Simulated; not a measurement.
# NiSiCu2S4, PBE: a self-consistent calculation at fixed positions

Program: an electronic-structure code (development build), plane waves with its own PAW datasets. The cell is a known structure type with other elements put in, then strained and with its atoms displaced. It was generated, and needn't be a real material.

## Input

Lengths are in Å, energies in eV and positions fractional. Keys for the starting density, mixing and convergence are left out.

```yaml
crystal:
  lattice:
    - [0.07039, 5.329864, 0.028502]
    - [5.323119, 0.07039, -0.047393]
    - [2.74319, 2.672201, -5.289416]
  atoms:
    - { symbol: Ni, position: [0.026946, 0.995516, 0.008923] }
    - { symbol: Si, position: [0.485312, 0.487731, 0.016044] }
    - { symbol: Cu, position: [0.766092, 0.26192, 0.469034] }
    - { symbol: Cu, position: [0.246032, 0.716822, 0.495742] }
    - { symbol: S, position: [0.412697, 0.403778, 0.756066] }
    - { symbol: S, position: [0.642977, 0.1462, 0.234494] }
    - { symbol: S, position: [0.878222, 0.871782, 0.728526] }
    - { symbol: S, position: [0.151614, 0.620968, 0.221338] }
kpoints:
  mp_grid: { grid: [4, 4, 4], shift: [0.0, 0.0, 0.0] }
magnetization:
  spin_polarized: true
  magnetic_field: 48.46
scf:
  occupations: { method: gaussian, width: 0.0386 }
hamiltonian:
  pseudopotentials: { kind: paw }
  xc: pbe
basis:
  ecutwfc: 420
```

## Result

- Free energy: -23336.5533 eV per cell, -2917.0692 eV per atom (its zero depends on the PAW datasets)
- Energy extrapolated to zero smearing: -23336.5512 eV per cell
- Valence electrons: 84
- k-points at the start of the run: 36
- Spin: collinear
- Total spin moment of the cell: about 1.8 μB

Electrons near each atom are the smooth valence density's integral over a sphere (radii in Å: Ni 1.38, Si 1.40, Cu 1.40, S 1.32). The spheres may overlap, only waves up to 11 Å⁻¹ are summed, and the values aren't ionic charges. The spin moments are the program's own, from other spheres that don't overlap.

| Atom | Electrons | Spin moment, μB |
|---|---|---|
| Ni 1 | 17.48 | 1.00 |
| Si 2 | 3.92 | 0.00 |
| Cu 3 | 18.76 | 0.12 |
| Cu 4 | 18.62 | 0.12 |
| S 5 | 5.53 | 0.07 |
| S 6 | 5.52 | 0.06 |
| S 7 | 5.34 | 0.11 |
| S 8 | 5.67 | 0.05 |

Long-wave Fourier components of the smooth valence density, as its integral over the cell times exp(-iG·r), in electrons:

| h k l | d, Å | Re | Im |
|---|---|---|---|
| 0 0 1 | 5.279 | -14.6 | -4.83 |
| 0 1 1 | 4.786 | 13.5 | -0.48 |
| 1 0 0 | 4.778 | 14.7 | -2.35 |
| 1 0 1 | 4.736 | 12.7 | -4.61 |
| 0 1 0 | 4.718 | 7.78 | 0.17 |
| 1 1 1 | 3.816 | -14.7 | -6.49 |
| 1 -1 0 | 3.716 | -15.3 | 0.68 |
| 1 1 2 | 3.100 | 42.8 | -6.70 |
| 1 1 0 | 3.085 | 45.6 | 9.70 |
| 1 -1 -1 | 3.068 | 41.5 | -18.7 |
| 1 -1 1 | 3.010 | 42.6 | 7.13 |
| 0 1 2 | 2.960 | 14.7 | -1.04 |
| 1 0 -1 | 2.952 | 8.55 | -1.34 |
| 1 0 2 | 2.922 | 9.86 | -5.43 |

This state isn't known to be the ground state.
